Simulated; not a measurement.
# Tb2Ni2Cu3, PBE: a self-consistent calculation at fixed positions

Program: an electronic-structure code (development build), plane waves with its own PAW datasets. The cell is a known structure type with other elements put in, then strained and with its atoms displaced. It was generated, and needn't be a real material.

## Input

Lengths are in Å, energies in eV and positions fractional. Keys for the starting density, mixing and convergence are left out.

```yaml
crystal:
  lattice:
    - [3.881886, 0.011779, 0.015494]
    - [1.909559, -10.231296, 0.014357]
    - [-0.014246, 0.002281, -3.601565]
  atoms:
    - { symbol: Tb, position: [0.158356, 0.656821, 0.052494] }
    - { symbol: Tb, position: [0.770062, 0.348477, 0.971672] }
    - { symbol: Ni, position: [0.271251, 0.428175, 0.571076] }
    - { symbol: Ni, position: [0.683992, 0.587754, 0.579814] }
    - { symbol: Cu, position: [0.407185, 0.154551, 0.541095] }
    - { symbol: Cu, position: [0.561291, 0.854171, 0.461395] }
    - { symbol: Cu, position: [0.969426, 0.017696, 0.931158] }
kpoints:
  mp_grid: { grid: [5, 2, 5], shift: [0.5, 0.0, 0.5] }
magnetization:
  spin_polarized: false
scf:
  occupations: { method: fermi_dirac }
  lower_state_search: "off"
hamiltonian:
  pseudopotentials: { kind: paw }
  xc: pbe
basis:
  ecutwfc: 420
```

## Result

- Free energy: -51431.3343 eV per cell, -7347.3335 eV per atom (its zero depends on the PAW datasets)
- Energy extrapolated to zero smearing: -51430.4796 eV per cell
- Valence electrons: 131
- k-points at the start of the run: 26
- Spin: not polarised

Electrons near each atom are the smooth valence density's integral over a sphere (radii in Å: Tb 1.40, Ni 1.38, Cu 1.40). The spheres may overlap, only waves up to 11 Å⁻¹ are summed, and the values aren't ionic charges.

| Atom | Electrons |
|---|---|
| Tb 1 | 16.94 |
| Tb 2 | 16.95 |
| Ni 3 | 17.75 |
| Ni 4 | 17.71 |
| Cu 5 | 18.14 |
| Cu 6 | 18.10 |
| Cu 7 | 18.03 |

Long-wave Fourier components of the smooth valence density, as its integral over the cell times exp(-iG·r), in electrons:

| h k l | d, Å | Re | Im |
|---|---|---|---|
| 0 1 0 | 10.237 | -11.0 | -0.77 |
| 0 2 0 | 5.119 | 12.3 | -4.60 |
| 1 0 0 | 3.818 | -11.5 | 1.21 |
| 1 1 0 | 3.809 | -3.98 | 1.89 |
| 0 0 1 | 3.602 | -17.0 | 18.4 |
| 0 3 0 | 3.412 | 8.22 | -3.61 |
| 0 1 -1 | 3.399 | -6.27 | 1.96 |
| 0 1 1 | 3.396 | 16.2 | -6.46 |
| 1 -1 0 | 3.383 | 6.32 | 2.00 |
| 1 2 0 | 3.365 | 4.55 | -4.74 |
| 0 2 -1 | 2.947 | -3.21 | -14.6 |
| 0 2 1 | 2.944 | 4.76 | 11.1 |
| 1 -2 0 | 2.826 | 24.8 | 7.12 |
| 1 3 0 | 2.809 | 21.1 | 0.71 |

This state isn't known to be the ground state.
